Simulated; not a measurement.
# In2H6, RPBE: a self-consistent calculation at fixed positions

Program: an electronic-structure code (development build), plane waves with its own PAW datasets. The cell is a known structure type with other elements put in, then strained and with its atoms displaced. It was generated, and needn't be a real material.

## Input

Lengths are in Å, energies in eV and positions fractional. Keys for the starting density, mixing and convergence are left out.

```yaml
crystal:
  lattice:
    - [4.540494, -0.057285, 0.020591]
    - [-2.319857, 4.069595, -0.082138]
    - [-2.268526, 1.30207, 4.139727]
  atoms:
    - { symbol: In, position: [0.000993, 0.995258, 0.013038] }
    - { symbol: In, position: [0.503332, 0.50916, 0.493699] }
    - { symbol: H, position: [0.862644, 0.759146, 0.738855] }
    - { symbol: H, position: [0.249361, 0.381538, 0.760978] }
    - { symbol: H, position: [0.619452, 0.112226, 0.753162] }
    - { symbol: H, position: [0.102241, 0.249752, 0.240186] }
    - { symbol: H, position: [0.741005, 0.600387, 0.262805] }
    - { symbol: H, position: [0.388827, 0.883888, 0.25263] }
kpoints:
  mp_grid: { grid: [5, 5, 4], shift: [0.5, 0.5, 0.5] }
magnetization:
  spin_polarized: false
scf:
  occupations: { method: fermi_dirac }
  lower_state_search: "off"
hamiltonian:
  pseudopotentials: { kind: paw }
  xc: rpbe
basis:
  ecutwfc: 420
```

## Result

- Free energy: -11304.0760 eV per cell, -1413.0095 eV per atom (its zero depends on the PAW datasets)
- Energy extrapolated to zero smearing: -11304.0708 eV per cell
- Valence electrons: 32
- k-points at the start of the run: 50
- Spin: not polarised

Electrons near each atom are the smooth valence density's integral over a sphere (radii in Å: In 1.40, H 0.66). The spheres may overlap, only waves up to 11 Å⁻¹ are summed, and the values aren't ionic charges.

| Atom | Electrons |
|---|---|
| In 1 | 11.84 |
| In 2 | 11.86 |
| H 3 | 0.76 |
| H 4 | 0.73 |
| H 5 | 0.72 |
| H 6 | 0.75 |
| H 7 | 0.76 |
| H 8 | 0.74 |

Long-wave Fourier components of the smooth valence density, as its integral over the cell times exp(-iG·r), in electrons:

| h k l | d, Å | Re | Im |
|---|---|---|---|
| 0 0 1 | 4.172 | -0.04 | -1.11 |
| 0 1 0 | 3.883 | 0.04 | 0.72 |
| 1 -1 -1 | 3.783 | 0.07 | 0.41 |
| 1 0 0 | 3.727 | -0.09 | 0.30 |
| 1 -1 0 | 3.408 | 17.2 | 0.20 |
| 0 1 1 | 3.340 | 16.9 | -0.66 |
| 1 0 -1 | 3.335 | 16.9 | 0.00 |
| 0 1 -1 | 2.517 | 12.3 | -0.17 |
| 1 -1 -2 | 2.435 | 11.7 | 0.41 |
| 1 0 1 | 2.433 | 11.8 | -0.60 |
| 1 -2 -1 | 2.341 | 9.87 | 0.36 |
| 1 1 0 | 2.291 | 9.77 | -0.46 |
| 2 -1 -1 | 2.270 | 9.69 | 0.06 |
| 1 -1 1 | 2.146 | -0.12 | -0.80 |

This state isn't known to be the ground state.
